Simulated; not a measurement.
# H4Ta4Rh4, PBE: a self-consistent calculation at fixed positions

Program: an electronic-structure code (development build), plane waves with its own PAW datasets. The cell is disordered. It was generated, and needn't be a real material.

## Input

Lengths are in Å, energies in eV and positions fractional. Keys for the starting density, mixing and convergence are left out.

```yaml
crystal:
  lattice:
    - [5.321368, -0.008443, -0.52028]
    - [-1.336922, 4.995694, 0.155121]
    - [-0.022983, 0.666607, 5.529748]
  atoms:
    - { symbol: H, position: [0.095898, 0.328732, 0.501704] }
    - { symbol: H, position: [0.289113, 0.982914, 0.395419] }
    - { symbol: H, position: [0.358619, 0.946087, 0.730404] }
    - { symbol: H, position: [0.17839, 0.266428, 0.341543] }
    - { symbol: Ta, position: [0.674496, 0.319687, 0.696545] }
    - { symbol: Ta, position: [0.367079, 0.198034, 0.084914] }
    - { symbol: Ta, position: [0.014945, 0.018087, 0.740863] }
    - { symbol: Ta, position: [0.803991, 0.044866, 0.273781] }
    - { symbol: Rh, position: [0.466996, 0.582356, 0.352576] }
    - { symbol: Rh, position: [0.11967, 0.660592, 0.545816] }
    - { symbol: Rh, position: [0.091451, 0.666772, 0.102503] }
    - { symbol: Rh, position: [0.643131, 0.683847, 0.959864] }
kpoints:
  mp_grid: { grid: [4, 4, 4], shift: [0.5, 0.5, 0.0] }
magnetization:
  spin_polarized: false
scf:
  occupations: { method: fermi_dirac }
  lower_state_search: "off"
hamiltonian:
  pseudopotentials: { kind: paw }
  xc: pbe
basis:
  ecutwfc: 420
```

## Result

- Free energy: -65397.8813 eV per cell, -5449.8234 eV per atom (its zero depends on the PAW datasets)
- Energy extrapolated to zero smearing: -65397.7505 eV per cell
- Valence electrons: 124
- k-points at the start of the run: 32
- Spin: not polarised

Electrons near each atom are the smooth valence density's integral over a sphere (radii in Å: H 0.66, Ta 1.40, Rh 1.40). The spheres may overlap, only waves up to 11 Å⁻¹ are summed, and the values aren't ionic charges.

| Atom | Electrons |
|---|---|
| H 1 | 0.74 |
| H 2 | 0.66 |
| H 3 | 0.63 |
| H 4 | 0.71 |
| Ta 5 | 11.29 |
| Ta 6 | 11.55 |
| Ta 7 | 11.68 |
| Ta 8 | 11.24 |
| Rh 9 | 16.86 |
| Rh 10 | 16.70 |
| Rh 11 | 16.55 |
| Rh 12 | 16.65 |

Long-wave Fourier components of the smooth valence density, as its integral over the cell times exp(-iG·r), in electrons:

| h k l | d, Å | Re | Im |
|---|---|---|---|
| 0 0 1 | 5.498 | 4.40 | -8.44 |
| 1 0 0 | 5.149 | 1.91 | -1.99 |
| 0 1 0 | 4.955 | -13.2 | 21.0 |
| 1 -1 0 | 4.124 | 6.26 | -3.05 |
| 0 1 1 | 3.933 | 11.4 | 8.38 |
| 1 0 -1 | 3.888 | 2.65 | -2.10 |
| 1 0 1 | 3.641 | -13.4 | 14.5 |
| 1 -1 -1 | 3.579 | -0.57 | -7.59 |
| 0 1 -1 | 3.471 | -1.92 | -2.34 |
| 1 1 0 | 3.193 | 18.2 | 14.4 |
| 1 -1 1 | 3.076 | 22.8 | -8.86 |
| 1 1 1 | 2.810 | -8.31 | -3.23 |
| 0 0 2 | 2.749 | 3.72 | -7.41 |
| 1 1 -1 | 2.714 | -27.5 | -8.29 |

This state isn't known to be the ground state.
